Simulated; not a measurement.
# Cd4Mg8, a composed functional: a self-consistent calculation at fixed positions

Program: an electronic-structure code (development build), plane waves with its own PAW datasets. The cell is a known structure type with other elements put in, then strained and with its atoms displaced. It was generated, and needn't be a real material.

## Input

Lengths are in Å, energies in eV and positions fractional. Keys for the starting density, mixing and convergence are left out.

```yaml
crystal:
  lattice:
    - [6.148119, 0.10336, 0.078922]
    - [0.076735, 4.66791, -0.01459]
    - [0.111664, -0.027806, 9.146598]
  atoms:
    - { symbol: Cd, position: [0.277057, 0.234985, 0.121865] }
    - { symbol: Cd, position: [0.21634, 0.756987, 0.629702] }
    - { symbol: Cd, position: [0.773023, 0.276721, 0.366207] }
    - { symbol: Cd, position: [0.71846, 0.751013, 0.88078] }
    - { symbol: Mg, position: [0.448975, 0.244569, 0.793042] }
    - { symbol: Mg, position: [0.078312, 0.757798, 0.286776] }
    - { symbol: Mg, position: [0.939783, 0.23679, 0.72163] }
    - { symbol: Mg, position: [0.554288, 0.75332, 0.19823] }
    - { symbol: Mg, position: [0.813617, 0.278112, 0.06579] }
    - { symbol: Mg, position: [0.69178, 0.745104, 0.558292] }
    - { symbol: Mg, position: [0.319006, 0.277148, 0.449856] }
    - { symbol: Mg, position: [0.18267, 0.757839, 0.936975] }
kpoints:
  mp_grid: { grid: [3, 4, 2], shift: [0.5, 0.0, 0.5] }
magnetization:
  spin_polarized: false
scf:
  occupations: { method: fermi_dirac, width: 0.0214 }
  lower_state_search: "off"
hamiltonian:
  pseudopotentials: { kind: paw }
  xc: { exchange: r2scan, correlation: pbesol }
basis:
  ecutwfc: 500
```

## Result

- Free energy: -48534.1460 eV per cell, -4044.5122 eV per atom (its zero depends on the PAW datasets)
- Energy extrapolated to zero smearing: -48534.1410 eV per cell
- Valence electrons: 160
- k-points at the start of the run: 12
- Spin: not polarised

Electrons near each atom are the smooth valence density's integral over a sphere (radii in Å: Cd 1.40, Mg 1.40). The spheres may overlap, only waves up to 11 Å⁻¹ are summed, and the values aren't ionic charges.

| Atom | Electrons |
|---|---|
| Cd 1 | 18.84 |
| Cd 2 | 18.84 |
| Cd 3 | 18.83 |
| Cd 4 | 18.85 |
| Mg 5 | 8.83 |
| Mg 6 | 8.83 |
| Mg 7 | 8.85 |
| Mg 8 | 8.85 |
| Mg 9 | 8.89 |
| Mg 10 | 8.82 |
| Mg 11 | 8.84 |
| Mg 12 | 8.87 |

Long-wave Fourier components of the smooth valence density, as its integral over the cell times exp(-iG·r), in electrons:

| h k l | d, Å | Re | Im |
|---|---|---|---|
| 0 0 1 | 9.144 | 3.20 | 0.00 |
| 1 0 0 | 6.144 | -0.75 | -0.31 |
| 1 0 1 | 5.160 | -3.16 | 1.65 |
| 1 0 -1 | 5.041 | -4.87 | -0.01 |
| 0 1 0 | 4.666 | -1.56 | 0.56 |
| 0 0 2 | 4.572 | -5.56 | -0.92 |
| 0 1 -1 | 4.168 | 29.0 | -3.00 |
| 0 1 1 | 4.145 | -22.9 | 2.96 |
| 1 1 0 | 3.777 | 1.60 | -4.21 |
| 1 0 2 | 3.713 | -37.2 | -0.37 |
| 1 -1 0 | 3.658 | -0.96 | -6.01 |
| 1 0 -2 | 3.624 | 33.0 | 0.18 |
| 1 1 1 | 3.503 | -22.5 | -3.59 |
| 1 1 -1 | 3.479 | -15.6 | -2.76 |

This state isn't known to be the ground state.
